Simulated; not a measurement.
# P4Mo4Tb4, a composed functional: a self-consistent calculation at fixed positions

Program: an electronic-structure code (development build), plane waves with its own PAW datasets. The cell is a known structure type with other elements put in, at an estimated volume. It was generated, and needn't be a real material.

## Input

Lengths are in Å, energies in eV and positions fractional. Keys for the starting density, mixing and convergence are left out.

```yaml
crystal:
  lattice:
    - [7.15324, 0.0, 0.0]
    - [0.0, 3.833409, 0.0]
    - [0.0, 0.0, 8.568286]
  atoms:
    - { symbol: P, position: [0.765, 0.25, 0.613] }
    - { symbol: P, position: [0.735, 0.75, 0.113] }
    - { symbol: P, position: [0.265, 0.25, 0.887] }
    - { symbol: P, position: [0.235, 0.75, 0.387] }
    - { symbol: Mo, position: [0.126, 0.25, 0.544] }
    - { symbol: Mo, position: [0.374, 0.75, 0.044] }
    - { symbol: Mo, position: [0.626, 0.25, 0.956] }
    - { symbol: Mo, position: [0.874, 0.75, 0.456] }
    - { symbol: Tb, position: [0.035, 0.25, 0.173] }
    - { symbol: Tb, position: [0.465, 0.75, 0.673] }
    - { symbol: Tb, position: [0.535, 0.25, 0.327] }
    - { symbol: Tb, position: [0.965, 0.75, 0.827] }
kpoints:
  mp_grid: { grid: [3, 5, 2], shift: [0.5, 0.5, 0.0] }
magnetization:
  spin_polarized: false
scf:
  occupations: { method: fermi_dirac, width: 0.0351 }
  lower_state_search: standard
hamiltonian:
  pseudopotentials: { kind: paw }
  xc: { exchange: r2scan, correlation: pbe }
basis:
  ecutwfc: 500
```

## Result

- Free energy: -62714.6892 eV per cell, -5226.2241 eV per atom (its zero depends on the PAW datasets)
- Valence electrons: 152
- Spin: not polarised

Electrons near each atom are the smooth valence density's integral over a sphere (radii in Å: P 1.39, Mo 1.40, Tb 1.40). The spheres may overlap, only waves up to 11 Å⁻¹ are summed, and the values aren't ionic charges.

| Atom | Electrons |
|---|---|
| P 1 | 4.84 |
| P 2 | 4.84 |
| P 3 | 4.84 |
| P 4 | 4.84 |
| Mo 5 | 12.68 |
| Mo 6 | 12.68 |
| Mo 7 | 12.68 |
| Mo 8 | 12.68 |
| Tb 9 | 16.82 |
| Tb 10 | 16.82 |
| Tb 11 | 16.82 |
| Tb 12 | 16.82 |

Long-wave Fourier components of the smooth valence density, as its integral over the cell times exp(-iG·r), in electrons:

| h k l | d, Å | Re | Im |
|---|---|---|---|
| 1 0 1 | 5.491 | -3.29 | 0.00 |
| 1 0 -1 | 5.491 | -3.29 | 0.00 |
| 0 0 2 | 4.284 | 4.31 | 0.00 |
| 1 0 2 | 3.675 | -13.2 | 0.00 |
| 1 0 -2 | 3.675 | 13.2 | 0.00 |
| 2 0 0 | 3.577 | 37.2 | 0.00 |
| 0 1 1 | 3.499 | -29.6 | 0.00 |
| 0 1 -1 | 3.499 | 29.6 | 0.00 |
| 2 0 1 | 3.301 | -10.7 | 0.00 |
| 2 0 -1 | 3.301 | 10.7 | 0.00 |
| 1 1 1 | 3.143 | 11.4 | 0.00 |
| 1 1 -1 | 3.143 | 11.4 | 0.00 |
| 1 -1 1 | 3.143 | -11.4 | 0.00 |
| 1 -1 -1 | 3.143 | -11.4 | 0.00 |

This state isn't known to be the ground state.
